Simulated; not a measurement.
# Yb2Ge3Al4, PBE: a self-consistent calculation at fixed positions

Program: an electronic-structure code (development build), plane waves with its own PAW datasets. The cell is a crystal's, with a point defect. It was generated, and needn't be a real material.

## Input

Lengths are in Å, energies in eV and positions fractional. Keys for the starting density, mixing and convergence are left out.

```yaml
crystal:
  lattice:
    - [6.435326, 3.643898, 0.003537]
    - [-2.140077, 3.635183, -0.057357]
    - [2.199026, 3.557405, 7.221972]
  atoms:
    - { symbol: Yb, position: [0.960589, 0.981216, 0.041735] }
    - { symbol: Yb, position: [0.460669, 0.45734, 0.003644] }
    - { symbol: Ge, position: [0.294862, 0.594018, 0.735081] }
    - { symbol: Ge, position: [0.789115, 0.121891, 0.719785] }
    - { symbol: Ge, position: [0.686571, 0.325208, 0.243475] }
    - { symbol: Al, position: [0.474137, 0.758945, 0.387421] }
    - { symbol: Al, position: [0.955132, 0.181656, 0.416835] }
    - { symbol: Al, position: [0.036287, 0.732133, 0.630092] }
    - { symbol: Al, position: [0.518374, 0.211651, 0.654483] }
kpoints:
  mp_grid: { grid: [3, 5, 3], shift: [0.0, 0.0, 0.0] }
magnetization:
  spin_polarized: false
scf:
  occupations: { method: fermi_dirac }
  lower_state_search: "off"
hamiltonian:
  pseudopotentials: { kind: paw }
  xc: pbe
basis:
  ecutwfc: 420
```

## Result

- Free energy: -42624.6167 eV per cell, -4736.0685 eV per atom (its zero depends on the PAW datasets)
- Energy extrapolated to zero smearing: -42624.4991 eV per cell
- Valence electrons: 102
- k-points at the start of the run: 23
- Spin: not polarised

Electrons near each atom are the smooth valence density's integral over a sphere (radii in Å: Yb 1.40, Ge 1.40, Al 1.40). The spheres may overlap, only waves up to 11 Å⁻¹ are summed, and the values aren't ionic charges.

| Atom | Electrons |
|---|---|
| Yb 1 | 22.00 |
| Yb 2 | 21.96 |
| Ge 3 | 13.21 |
| Ge 4 | 13.32 |
| Ge 5 | 13.07 |
| Al 6 | 2.03 |
| Al 7 | 2.08 |
| Al 8 | 2.03 |
| Al 9 | 2.18 |

Long-wave Fourier components of the smooth valence density, as its integral over the cell times exp(-iG·r), in electrons:

| h k l | d, Å | Re | Im |
|---|---|---|---|
| 0 0 1 | 7.247 | 33.7 | 7.36 |
| 1 0 1 | 6.588 | 11.7 | -1.32 |
| 1 0 0 | 6.585 | -5.48 | 12.0 |
| 0 1 0 | 4.078 | -5.10 | -14.3 |
| 1 0 2 | 4.046 | 8.09 | -19.0 |
| 1 0 -1 | 4.043 | -12.9 | -0.25 |
| 0 1 1 | 4.020 | -9.33 | -3.43 |
| 2 0 1 | 3.697 | 16.2 | -0.07 |
| 1 -1 0 | 3.690 | 20.0 | 13.5 |
| 1 1 1 | 3.637 | 15.6 | 14.9 |
| 0 0 2 | 3.623 | 2.68 | -16.7 |
| 1 -1 1 | 3.320 | 11.3 | -8.08 |
| 2 0 2 | 3.294 | 58.2 | 10.2 |
| 2 0 0 | 3.292 | 8.07 | 19.5 |

This state isn't known to be the ground state.
